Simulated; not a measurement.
# Se8La6, r2SCAN: a self-consistent calculation at fixed positions

Program: an electronic-structure code (development build), plane waves with its own PAW datasets. The cell is a slab in vacuum. It was generated, and needn't be a real material.

## Input

Lengths are in Å, energies in eV and positions fractional. Keys for the starting density, mixing and convergence are left out.

```yaml
crystal:
  lattice:
    - [7.784309, 0.0, 0.0]
    - [-2.690475, 7.367412, 0.0]
    - [0.0, 0.0, 22.85553916]
  atoms:
    - { symbol: Se, position: [0.914337, 0.92882, 0.48582533] }
    - { symbol: Se, position: [0.688403, 0.353809, 0.43798408] }
    - { symbol: Se, position: [0.156655, 0.671643, 0.54662039] }
    - { symbol: Se, position: [0.626264, 0.429092, 0.56239657] }
    - { symbol: Se, position: [0.234321, 0.368385, 0.44737997] }
    - { symbol: Se, position: [0.161224, 0.169173, 0.62809891] }
    - { symbol: Se, position: [0.64186, 0.964928, 0.58341431] }
    - { symbol: Se, position: [0.426371, 0.87514, 0.38944915] }
    - { symbol: La, position: [0.942636, 0.244733, 0.56234183] }
    - { symbol: La, position: [0.866939, 0.744004, 0.61306149] }
    - { symbol: La, position: [0.555335, 0.650338, 0.47707223] }
    - { symbol: La, position: [0.011668, 0.63527, 0.4059158] }
    - { symbol: La, position: [0.333222, 0.089425, 0.51824528] }
    - { symbol: La, position: [0.900163, 0.124519, 0.37190109] }
kpoints:
  mp_grid: { grid: [3, 3, 1], shift: [0.0, 0.5, 0.0] }
magnetization:
  spin_polarized: false
scf:
  occupations: { method: fermi_dirac }
  lower_state_search: "off"
hamiltonian:
  pseudopotentials: { kind: paw }
  xc: r2scan
efield:
  axis: 3
  dipole_correction: true
basis:
  ecutwfc: 500
```

## Result

- Free energy: -81435.7443 eV per cell, -5816.8389 eV per atom (its zero depends on the PAW datasets)
- Energy extrapolated to zero smearing: -81435.6816 eV per cell
- Valence electrons: 194
- k-points at the start of the run: 5
- Spin: not polarised

Electrons near each atom are the smooth valence density's integral over a sphere (radii in Å: Se 1.40, La 1.40). The spheres may overlap, only waves up to 11 Å⁻¹ are summed, and the values aren't ionic charges.

| Atom | Electrons |
|---|---|
| Se 1 | 15.20 |
| Se 2 | 15.12 |
| Se 3 | 15.07 |
| Se 4 | 15.23 |
| Se 5 | 15.15 |
| Se 6 | 15.23 |
| Se 7 | 15.20 |
| Se 8 | 14.97 |
| La 9 | 8.40 |
| La 10 | 8.17 |
| La 11 | 8.22 |
| La 12 | 8.12 |
| La 13 | 8.09 |
| La 14 | 8.10 |

Long-wave Fourier components of the smooth valence density, as its integral over the cell times exp(-iG·r), in electrons:

| h k l | d, Å | Re | Im |
|---|---|---|---|
| 0 0 1 | 22.855 | -168 | 4.36 |
| 0 0 2 | 11.428 | 104 | -7.17 |
| 0 0 3 | 7.619 | -32.2 | 7.37 |
| 0 1 0 | 7.367 | 8.89 | -6.13 |
| 1 0 0 | 7.312 | 8.60 | 6.37 |
| 0 1 1 | 7.012 | 0.69 | 8.84 |
| 0 1 -1 | 7.012 | -8.28 | -0.26 |
| 1 0 1 | 6.964 | -6.70 | -0.32 |
| 1 0 -1 | 6.964 | -4.83 | -12.7 |
| 1 -1 0 | 6.403 | 7.17 | 3.87 |
| 0 1 2 | 6.192 | -12.1 | -8.42 |
| 0 1 -2 | 6.192 | -3.05 | 8.15 |
| 1 -1 1 | 6.165 | -1.11 | 14.8 |
| 1 -1 -1 | 6.165 | -11.4 | -17.9 |

This state isn't known to be the ground state.
